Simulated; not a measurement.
# SeH, a composed functional: a self-consistent calculation at fixed positions

Program: an electronic-structure code (development build), plane waves with its own PAW datasets. The system is an isolated atom, molecule or cluster in a periodic box.

## Input

Lengths are in Å, energies in eV and positions fractional. Keys for the starting density, mixing and convergence are left out.

```yaml
crystal:
  lattice:
    - [12.962117, 0.0, 0.0]
    - [0.0, 12.962117, 0.0]
    - [0.0, 0.0, 12.962117]
  atoms:
    - { symbol: Se, position: [0.5, 0.5, 0.413961277], spin: 0.5 }
    - { symbol: H, position: [0.5, 0.5, 0.586038723], spin: 0.5 }
kpoints:
  mp_grid: { grid: [1, 1, 1], shift: [0, 0, 0] }
magnetization:
  spin_polarized: true
scf:
  occupations: { method: fermi_dirac, width: 0.0663 }
hamiltonian:
  pseudopotentials: { kind: paw }
  xc:
    exchange: pbe
    correlation: pbe
    exx: { coeff: 0.407, omega: 0.33 }
basis:
  ecutwfc: 420
```

## Result

- Free energy: -5483.7155 eV per cell, -2741.8578 eV per atom (its zero depends on the PAW datasets)
- Energy extrapolated to zero smearing: -5483.7155 eV per cell
- Valence electrons: 17
- k-points at the start of the run: 1
- Spin: collinear
- Total spin moment of the cell: about 1.0 μB

Electrons near each atom are the smooth valence density's integral over a sphere (radii in Å: Se 1.40, H 0.66). The spheres may overlap, only waves up to 11 Å⁻¹ are summed, and the values aren't ionic charges. The spin moments are the program's own, from other spheres that don't overlap.

| Atom | Electrons | Spin moment, μB |
|---|---|---|
| Se 1 | 14.49 | 0.62 |
| H 2 | 0.43 | -0.38 |

Long-wave Fourier components of the smooth valence density, as its integral over the cell times exp(-iG·r), in electrons:

| h k l | d, Å | Re | Im |
|---|---|---|---|
| 0 0 1 | 12.962 | -14.2 | -7.56 |
| 0 1 0 | 12.962 | -16.6 | 0.00 |
| 1 0 0 | 12.962 | -16.5 | 0.00 |
| 0 1 1 | 9.166 | 13.9 | 7.38 |
| 0 1 -1 | 9.166 | 13.9 | -7.38 |
| 1 0 1 | 9.166 | 13.8 | 7.35 |
| 1 0 -1 | 9.166 | 13.8 | -7.35 |
| 1 1 0 | 9.166 | 16.1 | 0.00 |
| 1 -1 0 | 9.166 | 16.1 | 0.00 |
| 1 1 1 | 7.484 | -13.5 | -7.20 |
| 1 1 -1 | 7.484 | -13.5 | 7.20 |
| 1 -1 1 | 7.484 | -13.5 | -7.17 |
| 1 -1 -1 | 7.484 | -13.5 | 7.17 |
| 0 0 2 | 6.481 | 7.33 | 12.1 |

This state isn't known to be the ground state.
